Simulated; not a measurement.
# F6FeSn, r2SCAN +U: a self-consistent calculation at fixed positions

Program: an electronic-structure code (development build), plane waves with its own PAW datasets. The cell is strained, with displaced atoms. It was generated, and needn't be a real material.

## Input

Lengths are in Å, energies in eV and positions fractional. Keys for the starting density, mixing and convergence are left out.

```yaml
crystal:
  lattice:
    - [5.072787, 0.085811, 0.167439]
    - [-2.462079, 4.490397, -0.109843]
    - [-2.362685, 1.441363, 4.465526]
  atoms:
    - { symbol: F, position: [0.399786, 0.985349, 0.267919] }
    - { symbol: F, position: [0.994627, 0.176742, 0.255403] }
    - { symbol: F, position: [0.810814, 0.586861, 0.23702] }
    - { symbol: F, position: [0.575125, 0.009292, 0.728576] }
    - { symbol: F, position: [0.000535, 0.782005, 0.770375] }
    - { symbol: F, position: [0.197605, 0.429185, 0.748344] }
    - { symbol: Fe, position: [0.490067, 0.514707, 0.489451] }
    - { symbol: Sn, position: [0.995272, 0.986913, 0.992193] }
kpoints:
  mp_grid: { grid: [4, 4, 4], shift: [0.0, 0.5, 0.0] }
magnetization:
  spin_polarized: true
scf:
  occupations: { method: fermi_dirac }
hamiltonian:
  pseudopotentials: { kind: paw }
  xc: r2scan
  hubbard:
    projectors: all-electron-ortho-atomic
    sites: [{ species: Fe, l: d, u_eff: 6.62 }]
basis:
  ecutwfc: 500
```

## Result

- Free energy: -15383.6037 eV per cell, -1922.9505 eV per atom (its zero depends on the PAW datasets)
- Energy extrapolated to zero smearing: -15383.6037 eV per cell
- Valence electrons: 72
- k-points at the start of the run: 32
- Spin: collinear
- Total spin moment of the cell: about 4.0 μB

Electrons near each atom are the smooth valence density's integral over a sphere (radii in Å: F 0.96, Fe 1.40, Sn 1.40). The spheres may overlap, only waves up to 11 Å⁻¹ are summed, and the values aren't ionic charges. The spin moments are the program's own, from other spheres that don't overlap.

| Atom | Electrons | Spin moment, μB |
|---|---|---|
| F 1 | 6.76 | 0.01 |
| F 2 | 6.73 | 0.00 |
| F 3 | 6.78 | 0.00 |
| F 4 | 6.72 | 0.00 |
| F 5 | 6.77 | 0.00 |
| F 6 | 6.73 | 0.01 |
| Fe 7 | 14.41 | 3.63 |
| Sn 8 | 12.96 | 0.00 |

Eigenvalues of the Hubbard occupation matrices (spin up; spin down):

- Fe 7 3d: 1.00 1.00 1.00 1.00 1.00; 0.01 0.01 0.02 0.04 1.00

Long-wave Fourier components of the smooth valence density, as its integral over the cell times exp(-iG·r), in electrons:

| h k l | d, Å | Re | Im |
|---|---|---|---|
| 0 0 1 | 4.550 | -3.29 | -0.43 |
| 1 0 0 | 4.328 | 3.47 | -1.27 |
| 0 1 0 | 4.318 | 2.76 | 3.29 |
| 1 -1 -1 | 4.077 | 4.76 | -1.64 |
| 1 -1 0 | 3.783 | 16.1 | 0.37 |
| 0 1 1 | 3.752 | 15.0 | 0.29 |
| 1 0 -1 | 3.662 | 18.1 | 1.17 |
| 1 0 1 | 2.786 | 24.4 | 1.73 |
| 0 1 -1 | 2.744 | 20.4 | 1.17 |
| 1 1 0 | 2.634 | 5.19 | 0.80 |
| 1 -1 -2 | 2.608 | 20.3 | -0.68 |
| 1 -2 -1 | 2.556 | 7.47 | 1.55 |
| 2 -1 -1 | 2.531 | 1.24 | -0.06 |
| 1 -1 1 | 2.382 | -6.60 | -4.80 |

This state isn't known to be the ground state.
